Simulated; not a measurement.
# F6CuSn, r2SCAN +U: a self-consistent calculation at fixed positions

Program: an electronic-structure code (development build), plane waves with its own PAW datasets. The cell is strained, with displaced atoms. It was generated, and needn't be a real material.

## Input

Lengths are in Å, energies in eV and positions fractional. Keys for the starting density, mixing and convergence are left out.

```yaml
crystal:
  lattice:
    - [2.544273, 4.521823, 0.084959]
    - [-2.443143, 4.463436, 0.070298]
    - [-2.463688, 1.548839, 4.683707]
  atoms:
    - { symbol: F, position: [0.424317, 0.559859, 0.246208] }
    - { symbol: F, position: [0.02044, 0.18142, 0.243063] }
    - { symbol: F, position: [0.818897, 0.756562, 0.250912] }
    - { symbol: F, position: [0.575744, 0.441271, 0.748774] }
    - { symbol: F, position: [0.987362, 0.830326, 0.746232] }
    - { symbol: F, position: [0.191779, 0.226421, 0.762216] }
    - { symbol: Cu, position: [0.499766, 0.005731, 0.495055] }
    - { symbol: Sn, position: [0.004214, 0.003029, 0.992819] }
kpoints:
  mp_grid: { grid: [4, 5, 4], shift: [0.5, 0.5, 0.5] }
magnetization:
  spin_polarized: true
scf:
  occupations: { method: gaussian, width: 0.1047 }
hamiltonian:
  pseudopotentials: { kind: paw }
  xc: r2scan
  hubbard:
    projectors: all-electron-ortho-atomic
    sites: [{ species: Cu, l: d, u: 7.21, j: 0.68 }]
    double_counting: amf
basis:
  ecutwfc: 500
```

## Result

- Free energy: -17529.6062 eV per cell, -2191.2008 eV per atom (its zero depends on the PAW datasets)
- Energy extrapolated to zero smearing: -17529.6062 eV per cell
- Valence electrons: 75
- k-points at the start of the run: 40
- Spin: collinear
- Total spin moment of the cell: about 1.0 μB

Electrons near each atom are the smooth valence density's integral over a sphere (radii in Å: F 0.96, Cu 1.40, Sn 1.40). The spheres may overlap, only waves up to 11 Å⁻¹ are summed, and the values aren't ionic charges. The spin moments are the program's own, from other spheres that don't overlap.

| Atom | Electrons | Spin moment, μB |
|---|---|---|
| F 1 | 6.74 | 0.01 |
| F 2 | 6.73 | 0.00 |
| F 3 | 6.73 | 0.00 |
| F 4 | 6.73 | 0.01 |
| F 5 | 6.74 | 0.00 |
| F 6 | 6.77 | 0.00 |
| Cu 7 | 17.39 | 0.96 |
| Sn 8 | 13.00 | 0.00 |

Eigenvalues of the Hubbard occupation matrices (spin up; spin down):

- Cu 7 3d: 0.99 0.99 0.99 0.99 0.99; 0.04 0.99 0.99 0.99 0.99

Long-wave Fourier components of the smooth valence density, as its integral over the cell times exp(-iG·r), in electrons:

| h k l | d, Å | Re | Im |
|---|---|---|---|
| 0 0 1 | 4.663 | -5.19 | -0.07 |
| 1 1 0 | 4.233 | -0.08 | -0.44 |
| 1 0 0 | 4.225 | 0.28 | -0.75 |
| 0 1 1 | 4.140 | -0.18 | 0.57 |
| 1 1 1 | 3.839 | 20.2 | 0.17 |
| 1 0 -1 | 3.690 | 20.3 | -1.36 |
| 0 1 0 | 3.654 | 19.8 | -0.82 |
| 1 0 1 | 2.767 | 25.1 | -0.23 |
| 0 1 2 | 2.734 | 25.6 | 1.02 |
| 1 1 -1 | 2.714 | 24.4 | -2.80 |
| 2 1 0 | 2.592 | 6.70 | -1.03 |
| 1 2 1 | 2.541 | 6.93 | -0.42 |
| 1 -1 -1 | 2.493 | 7.71 | -0.17 |
| 1 1 2 | 2.412 | -10.6 | -0.88 |

This state isn't known to be the ground state.
